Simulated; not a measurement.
# SrNiF6PbAuY, PBE +U: a self-consistent calculation at fixed positions

Program: an electronic-structure code (development build), plane waves with its own PAW datasets. The cell is a stack of two films. It was generated, and needn't be a real material.

## Input

Lengths are in Å, energies in eV and positions fractional. Keys for the starting density, mixing and convergence are left out.

```yaml
crystal:
  lattice:
    - [4.616957, -0.10392, -0.112752]
    - [-0.464214, 4.566501, 0.032421]
    - [-0.202705, 0.042706, 8.197476]
  atoms:
    - { symbol: Sr, position: [0.896049, 0.379228, 0.279676] }
    - { symbol: Ni, position: [0.47471, 0.970889, 0.028706] }
    - { symbol: F, position: [0.335419, 0.184885, 0.158406] }
    - { symbol: F, position: [0.698715, 0.821076, 0.16353] }
    - { symbol: F, position: [0.590799, 0.063409, 0.495941] }
    - { symbol: F, position: [0.450017, 0.544289, 0.392293] }
    - { symbol: F, position: [0.172045, 0.683598, 0.059572] }
    - { symbol: F, position: [0.069073, 0.921661, 0.416208] }
    - { symbol: Pb, position: [0.999183, 0.356786, 0.695913] }
    - { symbol: Au, position: [0.501456, 0.352818, 0.887796] }
    - { symbol: "Y", position: [0.493314, 0.839428, 0.699993] }
kpoints:
  mp_grid: { grid: [4, 4, 3], shift: [0.5, 0.5, 0.5] }
magnetization:
  spin_polarized: false
scf:
  occupations: { method: fermi_dirac, width: 0.0296 }
  lower_state_search: "off"
hamiltonian:
  pseudopotentials: { kind: paw }
  xc: pbe
  hubbard:
    projectors: all-electron-ortho-atomic
    sites: [{ species: Ni, l: d, u_eff: 1.91 }]
basis:
  ecutwfc: 420
```

## Result

- Free energy: -43137.5265 eV per cell, -3921.5933 eV per atom (its zero depends on the PAW datasets)
- Energy extrapolated to zero smearing: -43137.5168 eV per cell
- Valence electrons: 114
- k-points at the start of the run: 24
- Spin: not polarised

Electrons near each atom are the smooth valence density's integral over a sphere (radii in Å: Sr 1.40, Ni 1.38, F 0.96, Pb 1.40, Au 1.40, Y 1.40). The spheres may overlap, only waves up to 11 Å⁻¹ are summed, and the values aren't ionic charges.

| Atom | Electrons |
|---|---|
| Sr 1 | 8.00 |
| Ni 2 | 19.93 |
| F 3 | 6.79 |
| F 4 | 6.78 |
| F 5 | 6.70 |
| F 6 | 6.64 |
| F 7 | 6.70 |
| F 8 | 6.63 |
| Pb 9 | 12.05 |
| Au 10 | 18.26 |
| Y 11 | 9.09 |

Eigenvalues of the Hubbard occupation matrices (for one spin):

- Ni 2 3d: 0.61 0.74 0.95 0.98 0.99

Long-wave Fourier components of the smooth valence density, as its integral over the cell times exp(-iG·r), in electrons:

| h k l | d, Å | Re | Im |
|---|---|---|---|
| 0 0 1 | 8.190 | 17.0 | -1.23 |
| 1 0 0 | 4.579 | -30.4 | -4.81 |
| 0 1 0 | 4.555 | 7.03 | -7.49 |
| 0 0 2 | 4.095 | 7.19 | -2.10 |
| 1 0 -1 | 4.080 | -22.2 | -2.42 |
| 0 1 1 | 3.995 | 14.2 | -9.44 |
| 0 1 -1 | 3.966 | -5.53 | 7.51 |
| 1 0 1 | 3.918 | -22.8 | -11.9 |
| 1 -1 0 | 3.448 | -16.2 | 0.41 |
| 1 -1 -1 | 3.228 | -2.95 | -6.82 |
| 1 -1 1 | 3.131 | -11.0 | -15.3 |
| 1 0 -2 | 3.127 | -17.7 | -0.97 |
| 0 1 2 | 3.058 | 28.8 | -7.03 |
| 1 1 0 | 3.047 | -13.1 | 0.68 |

This state isn't known to be the ground state.
